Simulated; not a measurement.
# Hg4P6I2, PBE: a self-consistent calculation at fixed positions

Program: an electronic-structure code (development build), plane waves with its own PAW datasets. The cell is a known structure type with other elements put in, then strained and with its atoms displaced. It was generated, and needn't be a real material.

## Input

Lengths are in Å, energies in eV and positions fractional. Keys for the starting density, mixing and convergence are left out.

```yaml
crystal:
  lattice:
    - [4.119465, 4.886781, -0.053677]
    - [4.01328, -4.793007, -0.118072]
    - [1.416496, -0.036543, -7.33224]
  atoms:
    - { symbol: Hg, position: [0.121469, 0.860774, 0.000479] }
    - { symbol: Hg, position: [0.899319, 0.138935, 0.520091] }
    - { symbol: Hg, position: [0.624135, 0.336683, 0.946775] }
    - { symbol: Hg, position: [0.348878, 0.66145, 0.399253] }
    - { symbol: P, position: [0.166861, 0.049617, 0.68371] }
    - { symbol: P, position: [0.087843, 0.218208, 0.185006] }
    - { symbol: P, position: [0.004236, 0.402854, 0.010297] }
    - { symbol: P, position: [0.469876, 0.009297, 0.434039] }
    - { symbol: P, position: [0.435366, 0.377209, 0.251929] }
    - { symbol: P, position: [0.326212, 0.418289, 0.755346] }
    - { symbol: I, position: [0.616364, 0.881349, 0.960742] }
    - { symbol: I, position: [0.900774, 0.639461, 0.420598] }
kpoints:
  mp_grid: { grid: [3, 3, 3], shift: [0.5, 0.0, 0.5] }
magnetization:
  spin_polarized: false
scf:
  occupations: { method: fermi_dirac }
  lower_state_search: "off"
hamiltonian:
  pseudopotentials: { kind: paw }
  xc: pbe
basis:
  ecutwfc: 420
```

## Result

- Free energy: -74809.2074 eV per cell, -6234.1006 eV per atom (its zero depends on the PAW datasets)
- Energy extrapolated to zero smearing: -74809.1878 eV per cell
- Valence electrons: 144
- k-points at the start of the run: 14
- Spin: not polarised

Electrons near each atom are the smooth valence density's integral over a sphere (radii in Å: Hg 1.40, P 1.39, I 1.40). The spheres may overlap, only waves up to 11 Å⁻¹ are summed, and the values aren't ionic charges.

| Atom | Electrons |
|---|---|
| Hg 1 | 18.57 |
| Hg 2 | 18.66 |
| Hg 3 | 18.68 |
| Hg 4 | 18.88 |
| P 5 | 4.52 |
| P 6 | 5.09 |
| P 7 | 5.02 |
| P 8 | 4.45 |
| P 9 | 4.55 |
| P 10 | 4.21 |
| I 11 | 15.10 |
| I 12 | 15.10 |

Long-wave Fourier components of the smooth valence density, as its integral over the cell times exp(-iG·r), in electrons:

| h k l | d, Å | Re | Im |
|---|---|---|---|
| 0 0 1 | 7.300 | 4.51 | -8.11 |
| 1 0 0 | 6.220 | 5.18 | 3.55 |
| 0 1 0 | 6.070 | 4.55 | 9.19 |
| 1 0 1 | 5.146 | -26.6 | 0.56 |
| 0 1 1 | 5.113 | 24.0 | 8.66 |
| 1 -1 0 | 4.839 | -7.62 | 1.19 |
| 1 0 -1 | 4.408 | -8.19 | 5.97 |
| 0 1 -1 | 4.321 | -4.34 | -12.3 |
| 1 -1 -1 | 4.060 | -3.92 | -32.1 |
| 1 -1 1 | 4.007 | 2.25 | -24.7 |
| 1 1 0 | 3.975 | 30.3 | 1.81 |
| 1 1 1 | 3.848 | -0.02 | 7.26 |
| 0 0 2 | 3.650 | 56.3 | 32.3 |
| 0 1 2 | 3.393 | -4.90 | -6.68 |

This state isn't known to be the ground state.
